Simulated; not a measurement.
# P2ZrH2O6, r2SCAN: a self-consistent calculation at fixed positions

Program: an electronic-structure code (development build), plane waves with its own PAW datasets. The cell is strained, with displaced atoms. It was generated, and needn't be a real material.

## Input

Lengths are in Å, energies in eV and positions fractional. Keys for the starting density, mixing and convergence are left out.

```yaml
crystal:
  lattice:
    - [5.316918, -0.013371, 0.008732]
    - [-2.670038, 4.603453, -0.017619]
    - [0.008991, -0.015759, 5.48629]
  atoms:
    - { symbol: P, position: [0.377925, 0.694716, 0.312169] }
    - { symbol: P, position: [0.67222, 0.324637, 0.702379] }
    - { symbol: Zr, position: [0.003, 0.002416, 0.003762] }
    - { symbol: H, position: [0.331838, 0.674156, 0.563151] }
    - { symbol: H, position: [0.653277, 0.325892, 0.449267] }
    - { symbol: O, position: [0.162669, 0.814837, 0.207888] }
    - { symbol: O, position: [0.181996, 0.345915, 0.216748] }
    - { symbol: O, position: [0.646882, 0.825712, 0.201147] }
    - { symbol: O, position: [0.802766, 0.177273, 0.791491] }
    - { symbol: O, position: [0.833908, 0.645858, 0.789486] }
    - { symbol: O, position: [0.366221, 0.192804, 0.788583] }
kpoints:
  mp_grid: { grid: [4, 4, 4], shift: [0.5, 0.0, 0.0] }
magnetization:
  spin_polarized: false
scf:
  occupations: { method: cold, width: 0.1182 }
  lower_state_search: "off"
hamiltonian:
  pseudopotentials: { kind: paw }
  xc: r2scan
basis:
  ecutwfc: 500
```

## Result

- Free energy: -9163.7518 eV per cell, -833.0683 eV per atom (its zero depends on the PAW datasets)
- Energy extrapolated to zero smearing: -9163.7518 eV per cell
- Valence electrons: 60
- k-points at the start of the run: 32
- Spin: not polarised

Electrons near each atom are the smooth valence density's integral over a sphere (radii in Å: P 1.39, Zr 1.40, H 0.66, O 0.95). The spheres may overlap, only waves up to 11 Å⁻¹ are summed, and the values aren't ionic charges.

| Atom | Electrons |
|---|---|
| P 1 | 8.28 |
| P 2 | 9.86 |
| Zr 3 | 10.71 |
| H 4 | 0.76 |
| H 5 | 0.79 |
| O 6 | 5.87 |
| O 7 | 5.86 |
| O 8 | 6.18 |
| O 9 | 6.16 |
| O 10 | 5.98 |
| O 11 | 6.04 |

Long-wave Fourier components of the smooth valence density, as the integral over the cell of the density times exp(-iG·r), in electrons:

| h k l | d, Å | Re | Im |
|---|---|---|---|
| 0 0 1 | 5.486 | 13.6 | 0.06 |
| 1 -1 0 | 4.613 | 7.39 | -0.85 |
| 0 1 0 | 4.597 | 7.76 | -0.43 |
| 1 0 0 | 4.593 | 6.73 | 0.84 |
| 1 -1 1 | 3.541 | 21.5 | -1.93 |
| 0 1 -1 | 3.533 | -3.84 | 0.98 |
| 1 0 -1 | 3.522 | 21.3 | 1.04 |
| 1 0 1 | 3.522 | -3.68 | -0.32 |
| 1 -1 -1 | 3.521 | -4.03 | 1.39 |
| 0 1 1 | 3.514 | 21.3 | -0.69 |
| 0 0 2 | 2.743 | -17.8 | -0.35 |
| 1 -2 0 | 2.661 | 0.65 | 0.98 |
| 2 -1 0 | 2.658 | 0.58 | -3.06 |
| 1 1 0 | 2.649 | 0.39 | 1.47 |

This state isn't known to be the ground state.
